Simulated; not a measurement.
# Cs4P6, PBEsol: a self-consistent calculation at fixed positions

Program: an electronic-structure code (development build), plane waves with its own PAW datasets. The cell is a known structure type with other elements put in, then strained and with its atoms displaced. It was generated, and needn't be a real material.

## Input

Lengths are in Å, energies in eV and positions fractional. Keys for the starting density, mixing and convergence are left out.

```yaml
crystal:
  lattice:
    - [-4.597009, 0.086189, 4.457857]
    - [4.570402, -0.030428, 4.429387]
    - [-0.101779, 7.490269, 4.48889]
  atoms:
    - { symbol: Cs, position: [0.713047, 0.277768, 0.998602] }
    - { symbol: Cs, position: [0.281286, 0.720401, 0.000338] }
    - { symbol: Cs, position: [0.747518, 0.251562, 0.501314] }
    - { symbol: Cs, position: [0.255018, 0.748465, 0.49122] }
    - { symbol: P, position: [0.130853, 0.128167, 0.149652] }
    - { symbol: P, position: [0.281405, 0.276886, 0.850376] }
    - { symbol: P, position: [0.869589, 0.865643, 0.854685] }
    - { symbol: P, position: [0.72034, 0.716091, 0.147335] }
    - { symbol: P, position: [0.852171, 0.852684, 0.292317] }
    - { symbol: P, position: [0.150474, 0.154917, 0.704604] }
kpoints:
  mp_grid: { grid: [3, 3, 3], shift: [0.0, 0.0, 0.5] }
magnetization:
  spin_polarized: false
scf:
  occupations: { method: fermi_dirac }
  lower_state_search: "off"
hamiltonian:
  pseudopotentials: { kind: paw }
  xc: pbesol
basis:
  ecutwfc: 420
```

## Result

- Free energy: -26787.7387 eV per cell, -2678.7739 eV per atom (its zero depends on the PAW datasets)
- Energy extrapolated to zero smearing: -26787.7340 eV per cell
- Valence electrons: 66
- k-points at the start of the run: 14
- Spin: not polarised

Electrons near each atom are the smooth valence density's integral over a sphere (radii in Å: Cs 1.40, P 1.39). The spheres may overlap, only waves up to 11 Å⁻¹ are summed, and the values aren't ionic charges.

| Atom | Electrons |
|---|---|
| Cs 1 | 6.74 |
| Cs 2 | 6.74 |
| Cs 3 | 6.71 |
| Cs 4 | 6.71 |
| P 5 | 4.72 |
| P 6 | 4.74 |
| P 7 | 4.70 |
| P 8 | 4.73 |
| P 9 | 4.81 |
| P 10 | 4.79 |

Long-wave Fourier components of the smooth valence density, as its integral over the cell times exp(-iG·r), in electrons:

| h k l | d, Å | Re | Im |
|---|---|---|---|
| 0 0 1 | 7.460 | 8.09 | -0.34 |
| 1 0 1 | 5.937 | 5.75 | -0.04 |
| 0 1 0 | 5.869 | 5.85 | -0.04 |
| 0 1 1 | 5.834 | 6.95 | 0.06 |
| 1 0 0 | 5.826 | 5.31 | -0.08 |
| 1 -1 0 | 4.583 | -1.40 | -0.25 |
| 1 1 1 | 4.443 | -4.60 | -0.18 |
| 1 0 2 | 3.977 | -6.47 | 0.10 |
| 1 -1 1 | 3.948 | 5.65 | -0.20 |
| 0 1 -1 | 3.934 | -6.73 | 0.29 |
| 0 1 2 | 3.902 | -6.83 | 0.22 |
| 1 0 -1 | 3.878 | -6.10 | 0.18 |
| 1 -1 -1 | 3.863 | 5.51 | -0.49 |
| 1 1 2 | 3.838 | 10.8 | 0.65 |

This state isn't known to be the ground state.
